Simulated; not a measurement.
# Sn4Pt4, r2SCAN: a self-consistent calculation at fixed positions

Program: an electronic-structure code (development build), plane waves with its own PAW datasets. The cell is a known structure type with other elements put in, at an estimated volume. It was generated, and needn't be a real material.

## Input

Lengths are in Å, energies in eV and positions fractional. Keys for the starting density, mixing and convergence are left out.

```yaml
crystal:
  lattice:
    - [5.107063, 0.0, 0.0]
    - [0.0, 4.163993, 0.0]
    - [0.0, 0.0, 7.742352]
  atoms:
    - { symbol: Sn, position: [0.25, 0.5, 0.18132] }
    - { symbol: Sn, position: [0.75, 0.5, 0.81868] }
    - { symbol: Pt, position: [0.25, 0.0, 0.41838] }
    - { symbol: Pt, position: [0.75, 0.0, 0.58162] }
    - { symbol: Sn, position: [0.25, 0.0, 0.75927] }
    - { symbol: Sn, position: [0.75, 0.0, 0.24073] }
    - { symbol: Pt, position: [0.0, 0.5, 0.5] }
    - { symbol: Pt, position: [0.5, 0.5, 0.5] }
kpoints:
  mp_grid: { grid: [4, 4, 3], shift: [0.5, 0.0, 0.5] }
magnetization:
  spin_polarized: false
scf:
  occupations: { method: fermi_dirac, width: 0.039 }
  lower_state_search: "off"
hamiltonian:
  pseudopotentials: { kind: paw }
  xc: r2scan
basis:
  ecutwfc: 500
```

## Result

- Free energy: -74300.2803 eV per cell, -9287.5350 eV per atom (its zero depends on the PAW datasets)
- Energy extrapolated to zero smearing: -74300.2648 eV per cell
- Valence electrons: 128
- k-points at the start of the run: 12
- Spin: not polarised

Electrons near each atom are the smooth valence density's integral over a sphere (radii in Å: Sn 1.40, Pt 1.40). The spheres may overlap, only waves up to 11 Å⁻¹ are summed, and the values aren't ionic charges.

| Atom | Electrons |
|---|---|
| Sn 1 | 12.24 |
| Sn 2 | 12.24 |
| Pt 3 | 17.56 |
| Pt 4 | 17.56 |
| Sn 5 | 12.20 |
| Sn 6 | 12.20 |
| Pt 7 | 17.61 |
| Pt 8 | 17.61 |

Long-wave Fourier components of the smooth valence density, as its integral over the cell times exp(-iG·r), in electrons:

| h k l | d, Å | Re | Im |
|---|---|---|---|
| 0 0 1 | 7.742 | -50.0 | 0.00 |
| 1 0 1 | 4.263 | -11.8 | 0.00 |
| 1 0 -1 | 4.263 | 11.8 | 0.00 |
| 0 1 0 | 4.164 | -0.03 | 0.00 |
| 0 0 2 | 3.871 | 7.88 | 0.00 |
| 0 1 1 | 3.667 | -3.53 | 0.00 |
| 0 1 -1 | 3.667 | -3.53 | 0.00 |
| 1 0 2 | 3.085 | 8.41 | 0.00 |
| 1 0 -2 | 3.085 | -8.41 | 0.00 |
| 1 1 1 | 2.979 | 20.1 | 0.00 |
| 1 1 -1 | 2.979 | -20.1 | 0.00 |
| 1 -1 1 | 2.979 | 20.1 | 0.00 |
| 1 -1 -1 | 2.979 | -20.1 | 0.00 |
| 0 1 2 | 2.835 | -15.3 | 0.00 |

This state isn't known to be the ground state.
